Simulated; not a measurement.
# Fe2Al2, PBE: a self-consistent calculation at fixed positions

Program: an electronic-structure code (development build), plane waves with its own PAW datasets. The cell is a known structure type with other elements put in, at an estimated volume, with no exact symmetry. It was generated, and needn't be a real material.

## Input

Lengths are in Å, energies in eV and positions fractional. Keys for the starting density, mixing and convergence are left out.

```yaml
crystal:
  lattice:
    - [2.976172, 0.019542, -2.88976]
    - [-0.050512, 2.928338, -0.070055]
    - [2.977428, -0.120567, 2.891015]
  atoms:
    - { symbol: Fe, position: [0.962376, 0.487956, 0.496638], spin: 2.29, spin_axis: [0.2259, 0.34852, -0.90967] }
    - { symbol: Fe, position: [0.486743, 0.515183, 0.999931], spin: 2.29, spin_axis: [-0.92845, -0.31373, 0.19888] }
    - { symbol: Al, position: [0.01698, 0.984691, 0.992126] }
    - { symbol: Al, position: [0.515014, 0.990415, 0.507859] }
kpoints:
  mp_grid: { grid: [4, 6, 4], shift: [0.0, 0.5, 0.5] }
magnetization:
  noncollinear: true
  spin_orbit: false
scf:
  occupations: { method: fermi_dirac }
hamiltonian:
  pseudopotentials: { kind: paw }
  xc: pbe
basis:
  ecutwfc: 420
```

## Result

The moments were held by a constraint that the input above leaves out: spin_locking {"lock_directions": true}.

- Free energy: -10036.8882 eV per cell, -2509.2220 eV per atom (its zero depends on the PAW datasets)
- Energy extrapolated to zero smearing: -10036.8013 eV per cell
- Valence electrons: 38
- k-points at the start of the run: 48
- Spin: spinor wavefunctions
- Total spin moment of the cell: about (-0.5, 0.1, -0.7) μB

Electrons near each atom are the smooth valence density's integral over a sphere (radii in Å: Fe 1.40, Al 1.40). The spheres may overlap, only waves up to 11 Å⁻¹ are summed, and the values aren't ionic charges. The spin moments are the program's own, under a smooth weight round each atom that overlaps its neighbours', so an atom can show some of a neighbour's spin and they needn't add up to the total.

| Atom | Electrons | Spin moment (x, y, z), μB |
|---|---|---|
| Fe 1 | 15.95 | 0.22, 0.34, -0.89 |
| Fe 2 | 15.94 | -0.72, -0.24, 0.15 |
| Al 3 | 2.57 | 0.00, 0.00, 0.01 |
| Al 4 | 2.60 | 0.00, 0.00, 0.00 |

Long-wave Fourier components of the smooth valence density, as its integral over the cell times exp(-iG·r), in electrons:

| h k l | d, Å | Re | Im |
|---|---|---|---|
| 1 0 0 | 4.146 | -0.34 | 2.01 |
| 0 0 1 | 4.143 | 0.00 | -0.14 |
| 1 0 1 | 2.975 | -21.4 | -4.04 |
| 0 1 0 | 2.925 | -21.6 | 0.32 |
| 1 0 -1 | 2.888 | -21.2 | -3.48 |
| 0 1 -1 | 2.458 | 0.04 | 1.51 |
| 1 1 0 | 2.402 | 0.49 | -3.15 |
| 1 -1 0 | 2.378 | -0.03 | 0.16 |
| 0 1 1 | 2.326 | -0.01 | 1.84 |
| 1 -1 1 | 2.122 | 17.2 | 3.20 |
| 1 1 -1 | 2.106 | 17.0 | 2.41 |
| 2 0 0 | 2.073 | 16.0 | 5.40 |
| 0 0 2 | 2.071 | 17.1 | 0.37 |
| 1 1 1 | 2.051 | 16.4 | 2.70 |
